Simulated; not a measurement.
# Bi2Cl4Cu2S2, a composed functional: a self-consistent calculation at fixed positions

Program: an electronic-structure code (development build), plane waves with its own PAW datasets. The cell matches entry 1537244 of the Crystallography Open Database, at 0.979 times its volume per atom.

## Input

Lengths are in Å, energies in eV and positions fractional. Keys for the starting density, mixing and convergence are left out.

```yaml
crystal:
  lattice:
    - [3.940368, 0.0, 0.0]
    - [1.970184, -6.346882, 0.0]
    - [0.0, 0.0, -8.534982]
  atoms:
    - { symbol: Bi, position: [0.2997, 0.4006, 0.75] }
    - { symbol: Bi, position: [0.7003, 0.5994, 0.25] }
    - { symbol: Cl, position: [0.35239, 0.29522, 0.43825] }
    - { symbol: Cl, position: [0.64761, 0.70478, 0.93825] }
    - { symbol: Cl, position: [0.64761, 0.70478, 0.56175] }
    - { symbol: Cl, position: [0.35239, 0.29522, 0.06175] }
    - { symbol: Cu, position: [0.0, 0.0, 0.5] }
    - { symbol: Cu, position: [0.0, 0.0, 0.0] }
    - { symbol: S, position: [0.93727, 0.12546, 0.75] }
    - { symbol: S, position: [0.06273, 0.87454, 0.25] }
kpoints:
  mp_grid: { grid: [5, 3, 2], shift: [0.0, 0.0, 0.0] }
magnetization:
  spin_polarized: false
scf:
  occupations: { method: fermi_dirac, width: 0.0266 }
  lower_state_search: "off"
hamiltonian:
  pseudopotentials: { kind: paw }
  xc:
    exchange: { pbe: { weight: 1.0, kappa: 0.856, mu: 0.2513 } }
    correlation: pbe
basis:
  ecutwfc: 420
```

## Result

- Free energy: -44353.8494 eV per cell, -4435.3849 eV per atom (its zero depends on the PAW datasets)
- Energy extrapolated to zero smearing: -44353.8494 eV per cell
- Valence electrons: 108
- k-points at the start of the run: 16
- Spin: not polarised

Electrons near each atom are the smooth valence density's integral over a sphere (radii in Å: Bi 1.40, Cl 1.28, Cu 1.40, S 1.32). The spheres may overlap, only waves up to 11 Å⁻¹ are summed, and the values aren't ionic charges.

| Atom | Electrons |
|---|---|
| Bi 1 | 12.61 |
| Bi 2 | 12.61 |
| Cl 3 | 6.21 |
| Cl 4 | 6.21 |
| Cl 5 | 6.21 |
| Cl 6 | 6.21 |
| Cu 7 | 18.45 |
| Cu 8 | 18.45 |
| S 9 | 5.43 |
| S 10 | 5.43 |

Long-wave Fourier components of the smooth valence density, as its integral over the cell times exp(-iG·r), in electrons:

| h k l | d, Å | Re | Im |
|---|---|---|---|
| 0 1 0 | 6.347 | 15.5 | 0.00 |
| 0 1 1 | 5.093 | 11.7 | 0.00 |
| 0 1 -1 | 5.093 | -11.7 | 0.00 |
| 0 0 2 | 4.268 | 18.4 | 0.00 |
| 1 0 0 | 3.763 | 21.6 | 0.00 |
| 1 1 0 | 3.763 | 21.6 | 0.00 |
| 0 1 2 | 3.541 | 37.8 | 0.00 |
| 0 1 -2 | 3.541 | 37.8 | 0.00 |
| 1 0 1 | 3.443 | 9.40 | 0.00 |
| 1 0 -1 | 3.443 | -9.40 | 0.00 |
| 1 1 1 | 3.443 | -9.40 | 0.00 |
| 1 1 -1 | 3.443 | 9.40 | 0.00 |
| 0 2 0 | 3.173 | 22.2 | 0.00 |
| 0 2 1 | 2.974 | -6.70 | 0.00 |

This state isn't known to be the ground state.
